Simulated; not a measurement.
# TaCr, HSE06 with spin-orbit coupling: a self-consistent calculation at fixed positions

Program: an electronic-structure code (development build), plane waves with its own PAW datasets. The cell is a known structure type with other elements put in, at an estimated volume. It was generated, and needn't be a real material.

## Input

Lengths are in Å, energies in eV and positions fractional. Keys for the starting density, mixing and convergence are left out.

```yaml
crystal:
  lattice:
    - [0.0, 2.345908, 2.345908]
    - [2.345908, 0.0, 2.345908]
    - [2.345908, 2.345908, 0.0]
  atoms:
    - { symbol: Ta, position: [0.0, 0.0, 0.0] }
    - { symbol: Cr, position: [0.5, 0.5, 0.5], spin: 3, spin_axis: [0.70711, 0.70711, 0.0] }
kpoints:
  mp_grid: { grid: [7, 7, 7], shift: [0, 0, 0] }
magnetization:
  noncollinear: true
  spin_orbit: true
scf:
  occupations: { method: fermi_dirac }
hamiltonian:
  pseudopotentials: { kind: paw_fr }
  xc: hse06
basis:
  ecutwfc: 420
```

## Result

- Free energy: -13310.2299 eV per cell, -6655.1149 eV per atom (its zero depends on the PAW datasets)
- Energy extrapolated to zero smearing: -13310.2141 eV per cell
- Valence electrons: 27
- k-points at the start of the run: 64
- Spin: spinor wavefunctions
- Total spin moment of the cell: about (1.1, 1.1, 0.0) μB

Electrons near each atom are the smooth valence density's integral over a sphere (radii in Å: Ta 1.40, Cr 1.40). The spheres may overlap, only waves up to 11 Å⁻¹ are summed, and the values aren't ionic charges. The spin moments are the program's own, under a smooth weight round each atom that overlaps its neighbours', so an atom can show some of a neighbour's spin and they needn't add up to the total.

| Atom | Electrons | Spin moment (x, y, z), μB |
|---|---|---|
| Ta 1 | 12.07 | -0.17, -0.17, 0.00 |
| Cr 2 | 14.74 | 1.32, 1.32, 0.00 |

Long-wave Fourier components of the smooth valence density, as its integral over the cell times exp(-iG·r), in electrons:

| h k l | d, Å | Re | Im |
|---|---|---|---|
| 0 0 1 | 2.709 | -3.00 | 0.00 |
| 0 1 0 | 2.709 | -3.00 | 0.00 |
| 1 0 0 | 2.709 | -3.00 | 0.00 |
| 1 1 1 | 2.709 | -3.00 | 0.00 |
| 0 1 1 | 2.346 | 12.5 | 0.00 |
| 1 0 1 | 2.346 | 12.5 | 0.00 |
| 1 1 0 | 2.346 | 12.5 | 0.00 |
| 0 1 -1 | 1.659 | 7.40 | 0.00 |
| 1 0 -1 | 1.659 | 7.40 | 0.00 |
| 1 1 2 | 1.659 | 7.40 | 0.00 |
| 1 2 1 | 1.659 | 7.40 | 0.00 |
| 1 -1 0 | 1.659 | 7.40 | 0.00 |
| 2 1 1 | 1.659 | 7.40 | 0.00 |
| 0 1 2 | 1.415 | -2.83 | 0.00 |

This state isn't known to be the ground state.
